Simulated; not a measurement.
# Au4I4, PBE: a self-consistent calculation at fixed positions

Program: an electronic-structure code (development build), plane waves with its own PAW datasets. The cell is a slab in vacuum. It was generated, and needn't be a real material.

## Input

Lengths are in Å, energies in eV and positions fractional. Keys for the starting density, mixing and convergence are left out.

```yaml
crystal:
  lattice:
    - [4.38855, 0.0, 0.0]
    - [0.01482, -14.519727, 0.0]
    - [0.0, 0.0, 20.86195171]
  atoms:
    - { symbol: Au, position: [0.009664, 0.91813, 0.59056025] }
    - { symbol: Au, position: [0.010421, 0.411298, 0.59255969] }
    - { symbol: Au, position: [0.493618, 0.957496, 0.48848492] }
    - { symbol: Au, position: [0.501668, 0.454551, 0.49031165] }
    - { symbol: I, position: [0.242311, 0.075383, 0.57046137] }
    - { symbol: I, position: [0.256653, 0.621684, 0.4711663] }
    - { symbol: I, position: [0.756112, 0.294863, 0.51118412] }
    - { symbol: I, position: [0.742413, 0.844152, 0.40744031] }
kpoints:
  mp_grid: { grid: [4, 2, 1], shift: [0.5, 0.0, 0.0] }
magnetization:
  spin_polarized: false
scf:
  occupations: { method: fermi_dirac }
  lower_state_search: "off"
hamiltonian:
  pseudopotentials: { kind: paw }
  xc: pbe
efield:
  axis: 3
  dipole_correction: true
  amplitude: -0.049
basis:
  ecutwfc: 420
```

## Result

- Free energy: -82645.8272 eV per cell, -10330.7284 eV per atom (its zero depends on the PAW datasets)
- Energy extrapolated to zero smearing: -82645.7719 eV per cell
- Valence electrons: 144
- k-points at the start of the run: 4
- Spin: not polarised

Electrons near each atom are the smooth valence density's integral over a sphere (radii in Å: Au 1.40, I 1.40). The spheres may overlap, only waves up to 11 Å⁻¹ are summed, and the values aren't ionic charges.

| Atom | Electrons |
|---|---|
| Au 1 | 17.68 |
| Au 2 | 17.63 |
| Au 3 | 17.76 |
| Au 4 | 17.73 |
| I 5 | 15.11 |
| I 6 | 15.01 |
| I 7 | 15.08 |
| I 8 | 15.04 |

Long-wave Fourier components of the smooth valence density, as its integral over the cell times exp(-iG·r), in electrons:

| h k l | d, Å | Re | Im |
|---|---|---|---|
| 0 0 1 | 20.862 | -131 | 14.0 |
| 0 1 0 | 14.520 | 7.90 | 0.83 |
| 0 1 1 | 11.917 | 9.25 | 3.54 |
| 0 1 -1 | 11.917 | -19.4 | -2.22 |
| 0 0 2 | 10.431 | 98.6 | -22.4 |
| 0 1 2 | 8.472 | -26.6 | -10.4 |
| 0 1 -2 | 8.472 | 22.2 | 1.58 |
| 0 2 0 | 7.260 | 37.0 | 43.1 |
| 0 0 3 | 6.954 | -57.3 | 22.2 |
| 0 2 1 | 6.857 | -39.5 | -24.1 |
| 0 2 -1 | 6.857 | -28.6 | -49.8 |
| 0 1 3 | 6.272 | 38.8 | 17.7 |
| 0 1 -3 | 6.272 | -16.6 | -0.50 |
| 0 2 2 | 5.959 | 35.0 | 0.70 |

This state isn't known to be the ground state.
